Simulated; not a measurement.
# N3CH3, LC-ωPBE: a self-consistent calculation at fixed positions

Program: an electronic-structure code (development build), plane waves with its own PAW datasets. The system is an isolated atom, molecule or cluster in a periodic box.

## Input

Lengths are in Å, energies in eV and positions fractional. Keys for the starting density, mixing and convergence are left out.

```yaml
crystal:
  lattice:
    - [12.481305, 0.0, 0.0]
    - [0.0, 10.733049, 0.0]
    - [0.0, 0.0, 11.590285]
  atoms:
    - { symbol: "N", position: [0.471844931, 0.529196133, 0.40235746] }
    - { symbol: C, position: [0.570538578, 0.560076899, 0.446212173] }
    - { symbol: "N", position: [0.58055553, 0.566307364, 0.554816208] }
    - { symbol: "N", position: [0.428072944, 0.430778215, 0.41898875] }
    - { symbol: H, position: [0.640314993, 0.581727595, 0.38860873] }
    - { symbol: H, position: [0.534046047, 0.541787784, 0.612663695] }
    - { symbol: H, position: [0.359685007, 0.418272405, 0.387336305] }
kpoints:
  mp_grid: { grid: [1, 1, 1], shift: [0, 0, 0] }
magnetization:
  spin_polarized: false
scf:
  occupations: { method: cold, width: 0.0318 }
hamiltonian:
  pseudopotentials: { kind: paw }
  xc: lc_wpbe
basis:
  ecutwfc: 420
```

## Result

- Free energy: -1449.9297 eV per cell, -207.1328 eV per atom (its zero depends on the PAW datasets)
- Valence electrons: 22
- k-points at the start of the run: 1
- Spin: not polarised

Electrons near each atom are the smooth valence density's integral over a sphere (radii in Å: N 1.02, C 1.06, H 0.66). The spheres may overlap, only waves up to 11 Å⁻¹ are summed, and the values aren't ionic charges.

| Atom | Electrons |
|---|---|
| N 1 | 5.74 |
| C 2 | 5.04 |
| N 3 | 5.52 |
| N 4 | 5.70 |
| H 5 | 0.83 |
| H 6 | 1.14 |
| H 7 | 1.13 |

Long-wave Fourier components of the smooth valence density, as its integral over the cell times exp(-iG·r), in electrons:

| h k l | d, Å | Re | Im |
|---|---|---|---|
| 1 0 0 | 12.481 | -19.2 | 1.36 |
| 0 0 1 | 11.590 | -18.7 | -5.27 |
| 0 1 0 | 10.733 | -19.6 | 2.52 |
| 1 0 1 | 8.493 | 14.3 | 3.19 |
| 1 0 -1 | 8.493 | 18.2 | -6.08 |
| 1 1 0 | 8.138 | 14.2 | -3.36 |
| 1 -1 0 | 8.138 | 20.1 | 1.02 |
| 0 1 1 | 7.875 | 15.8 | 2.52 |
| 0 1 -1 | 7.875 | 17.5 | -7.00 |
| 1 1 1 | 6.660 | -9.56 | -0.52 |
| 1 1 -1 | 6.660 | -14.4 | 6.92 |
| 1 -1 1 | 6.660 | -16.0 | -5.36 |
| 1 -1 -1 | 6.660 | -18.2 | 3.99 |
| 2 0 0 | 6.241 | 12.2 | -1.86 |

This state isn't known to be the ground state.
